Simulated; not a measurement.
# Bi3PbO2N4, PBE: a self-consistent calculation at fixed positions

Program: an electronic-structure code (development build), plane waves with its own PAW datasets. The cell is a crystal's, with a point defect. It was generated, and needn't be a real material.

## Input

Lengths are in Å, energies in eV and positions fractional. Keys for the starting density, mixing and convergence are left out.

```yaml
crystal:
  lattice:
    - [5.216925, 3.094635, -0.090899]
    - [5.249345, -3.146795, -0.150092]
    - [0.132187, -0.052237, -5.714709]
  atoms:
    - { symbol: Bi, position: [0.342693, 0.02153, 0.722769] }
    - { symbol: Pb, position: [0.667842, 0.964819, 0.237682] }
    - { symbol: Bi, position: [0.99339, 0.643093, 0.739865] }
    - { symbol: Bi, position: [0.02984, 0.337419, 0.233943] }
    - { symbol: O, position: [0.219626, 0.799925, 0.769463] }
    - { symbol: O, position: [0.799071, 0.210433, 0.292404] }
    - { symbol: "N", position: [0.342062, 0.100032, 0.362601] }
    - { symbol: "N", position: [0.645364, 0.911656, 0.891086] }
    - { symbol: "N", position: [0.929729, 0.641042, 0.385504] }
    - { symbol: "N", position: [0.104498, 0.324693, 0.866328] }
kpoints:
  mp_grid: { grid: [4, 4, 3], shift: [0.5, 0.0, 0.5] }
magnetization:
  spin_polarized: false
scf:
  occupations: { method: gaussian, width: 0.0265 }
  lower_state_search: "off"
hamiltonian:
  pseudopotentials: { kind: paw }
  xc: pbe
total_charge: -1
basis:
  ecutwfc: 420
```

## Result

- Free energy: -51738.2707 eV per cell, -5173.8271 eV per atom (its zero depends on the PAW datasets)
- Energy extrapolated to zero smearing: -51738.2707 eV per cell
- Valence electrons: 92
- k-points at the start of the run: 24
- Spin: not polarised

Electrons near each atom are the smooth valence density's integral over a sphere (radii in Å: Bi 1.40, Pb 1.40, O 0.95, N 1.02). The spheres may overlap, only waves up to 11 Å⁻¹ are summed, and the values aren't ionic charges.

| Atom | Electrons |
|---|---|
| Bi 1 | 13.98 |
| Pb 2 | 12.89 |
| Bi 3 | 13.62 |
| Bi 4 | 13.88 |
| O 5 | 5.87 |
| O 6 | 5.79 |
| N 7 | 5.33 |
| N 8 | 5.15 |
| N 9 | 5.20 |
| N 10 | 5.34 |

Long-wave Fourier components of the smooth valence density, as its integral over the cell times exp(-iG·r), in electrons:

| h k l | d, Å | Re | Im |
|---|---|---|---|
| 0 0 1 | 5.709 | -1.33 | 0.59 |
| 0 1 0 | 5.381 | 14.7 | -0.87 |
| 1 0 0 | 5.337 | 16.6 | -3.04 |
| 1 1 0 | 5.229 | -36.0 | -1.48 |
| 0 1 1 | 3.995 | -21.1 | -0.69 |
| 1 1 1 | 3.947 | -0.36 | 0.38 |
| 1 0 1 | 3.914 | 21.6 | 0.70 |
| 1 0 -1 | 3.884 | -22.4 | 2.71 |
| 0 1 -1 | 3.841 | 20.6 | -0.67 |
| 1 1 -1 | 3.771 | -0.80 | -0.17 |
| 1 -1 0 | 3.120 | -21.9 | 1.29 |
| 1 2 0 | 3.056 | -19.2 | -1.02 |
| 2 1 0 | 3.031 | -19.5 | 2.14 |
| 0 0 2 | 2.855 | -36.5 | 10.8 |

This state isn't known to be the ground state.
